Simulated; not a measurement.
# PbTiO3, LC-ωPBE: a self-consistent calculation at fixed positions

Program: an electronic-structure code (development build), plane waves with its own PAW datasets. The cell matches entry 2107529 of the Crystallography Open Database, at 0.978 times its volume per atom.

## Input

Lengths are in Å, energies in eV and positions fractional. Keys for the starting density, mixing and convergence are left out.

```yaml
crystal:
  lattice:
    - [3.93395479, 0.0, 0.0]
    - [0.0, 3.93395479, 0.0]
    - [0.0, 0.0, 3.93395479]
  atoms:
    - { symbol: Pb, position: [0.0, 0.0, 0.0] }
    - { symbol: Ti, position: [0.5, 0.5, 0.5], spin: 1.0 }
    - { symbol: O, position: [0.0, 0.5, 0.5] }
    - { symbol: O, position: [0.5, 0.0, 0.5] }
    - { symbol: O, position: [0.5, 0.5, 0.0] }
kpoints:
  mp_grid: { grid: [3, 3, 3], shift: [0, 0, 0] }
magnetization:
  spin_polarized: true
scf:
  occupations: { method: fermi_dirac, width: 0.1118 }
hamiltonian:
  pseudopotentials: { kind: paw }
  xc: lc_wpbe
basis:
  ecutwfc: 420
```

## Result

The hybrid ran on the mesh above. Its free energy and density were then corrected to a 5×5×5 mesh, by adding the change that a PBE run showed between the two meshes.

- Free energy: -16104.3453 eV per cell, -3220.8691 eV per atom (its zero depends on the PAW datasets)
- Valence electrons: 44
- k-points at the start of the run: 4
- Spin: collinear, with every site's spin moment under 0.01 μB

Electrons near each atom are the smooth valence density's integral over a sphere (radii in Å: Pb 1.40, Ti 1.40, O 0.95). The spheres may overlap, only waves up to 11 Å⁻¹ are summed, and the values aren't ionic charges.

| Atom | Electrons |
|---|---|
| Pb 1 | 11.73 |
| Ti 2 | 11.79 |
| O 3 | 5.75 |
| O 4 | 5.75 |
| O 5 | 5.75 |

Long-wave Fourier components of the smooth valence density, as its integral over the cell times exp(-iG·r), in electrons:

| h k l | d, Å | Re | Im |
|---|---|---|---|
| 0 0 1 | 3.934 | -4.30 | 0.00 |
| 0 1 0 | 3.934 | -4.30 | 0.00 |
| 1 0 0 | 3.934 | -4.30 | 0.00 |
| 0 1 1 | 2.782 | 9.17 | 0.00 |
| 0 1 -1 | 2.782 | 9.17 | 0.00 |
| 1 0 1 | 2.782 | 9.17 | 0.00 |
| 1 0 -1 | 2.782 | 9.17 | 0.00 |
| 1 1 0 | 2.782 | 9.17 | 0.00 |
| 1 -1 0 | 2.782 | 9.17 | 0.00 |
| 1 1 1 | 2.271 | 10.6 | 0.00 |
| 1 1 -1 | 2.271 | 10.6 | 0.00 |
| 1 -1 1 | 2.271 | 10.6 | 0.00 |
| 1 -1 -1 | 2.271 | 10.6 | 0.00 |
| 0 0 2 | 1.967 | 17.7 | 0.00 |

This state isn't known to be the ground state. A hybrid can settle in a wrong state on a partly filled d or f shell, so these values are doubtful.
